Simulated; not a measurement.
# Ru4O8Mg2, r2SCAN: a self-consistent calculation at fixed positions

Program: an electronic-structure code (development build), plane waves with its own PAW datasets. The cell is a known structure type with other elements put in, at an estimated volume. It was generated, and needn't be a real material.

## Input

Lengths are in Å, energies in eV and positions fractional. Keys for the starting density, mixing and convergence are left out.

```yaml
crystal:
  lattice:
    - [0.0, 4.32384935, 4.32384935]
    - [4.32384935, 0.0, 4.32384935]
    - [4.32384935, 4.32384935, 0.0]
  atoms:
    - { symbol: Ru, position: [0.625, 0.625, 0.625] }
    - { symbol: Ru, position: [0.125, 0.625, 0.625] }
    - { symbol: Ru, position: [0.625, 0.625, 0.125] }
    - { symbol: Ru, position: [0.625, 0.125, 0.625] }
    - { symbol: O, position: [0.38, 0.38, 0.38] }
    - { symbol: O, position: [0.39, 0.87, 0.87] }
    - { symbol: O, position: [0.38, 0.38, 0.86] }
    - { symbol: O, position: [0.87, 0.39, 0.87] }
    - { symbol: O, position: [0.86, 0.38, 0.38] }
    - { symbol: O, position: [0.87, 0.87, 0.87] }
    - { symbol: O, position: [0.38, 0.86, 0.38] }
    - { symbol: O, position: [0.87, 0.87, 0.39] }
    - { symbol: Mg, position: [0.0, 0.0, 0.0] }
    - { symbol: Mg, position: [0.25, 0.25, 0.25] }
kpoints:
  mp_grid: { grid: [4, 4, 4], shift: [0.0, 0.0, 0.0] }
magnetization:
  spin_polarized: false
scf:
  occupations: { method: gaussian, width: 0.088 }
  lower_state_search: "off"
hamiltonian:
  pseudopotentials: { kind: paw }
  xc: r2scan
basis:
  ecutwfc: 500
```

## Result

- Free energy: -31962.7930 eV per cell, -2283.0566 eV per atom (its zero depends on the PAW datasets)
- Energy extrapolated to zero smearing: -31962.7304 eV per cell
- Valence electrons: 132
- k-points at the start of the run: 8
- Spin: not polarised

Electrons near each atom are the smooth valence density's integral over a sphere (radii in Å: Ru 1.40, O 0.95, Mg 1.40). The spheres may overlap, only waves up to 11 Å⁻¹ are summed, and the values aren't ionic charges.

| Atom | Electrons |
|---|---|
| Ru 1 | 15.16 |
| Ru 2 | 15.16 |
| Ru 3 | 15.16 |
| Ru 4 | 15.16 |
| O 5 | 5.72 |
| O 6 | 5.72 |
| O 7 | 5.72 |
| O 8 | 5.72 |
| O 9 | 5.72 |
| O 10 | 5.72 |
| O 11 | 5.72 |
| O 12 | 5.72 |
| Mg 13 | 9.89 |
| Mg 14 | 9.89 |

Long-wave Fourier components of the smooth valence density, as its integral over the cell times exp(-iG·r), in electrons:

| h k l | d, Å | Re | Im |
|---|---|---|---|
| 0 0 1 | 4.993 | -11.3 | 11.3 |
| 0 1 0 | 4.993 | -11.3 | 11.3 |
| 1 0 0 | 4.993 | -11.3 | 11.3 |
| 1 1 1 | 4.993 | -11.3 | -11.3 |
| 0 1 -1 | 3.057 | 14.4 | 0.00 |
| 1 0 -1 | 3.057 | 14.4 | 0.00 |
| 1 1 2 | 3.057 | 14.4 | 0.00 |
| 1 2 1 | 3.057 | 14.4 | 0.00 |
| 1 -1 0 | 3.057 | 14.4 | 0.00 |
| 2 1 1 | 3.057 | 14.4 | 0.00 |
| 0 1 2 | 2.607 | 18.2 | 18.2 |
| 0 2 1 | 2.607 | 18.2 | 18.2 |
| 1 0 2 | 2.607 | 18.2 | 18.2 |
| 1 2 2 | 2.607 | 18.2 | -18.2 |

This state isn't known to be the ground state.
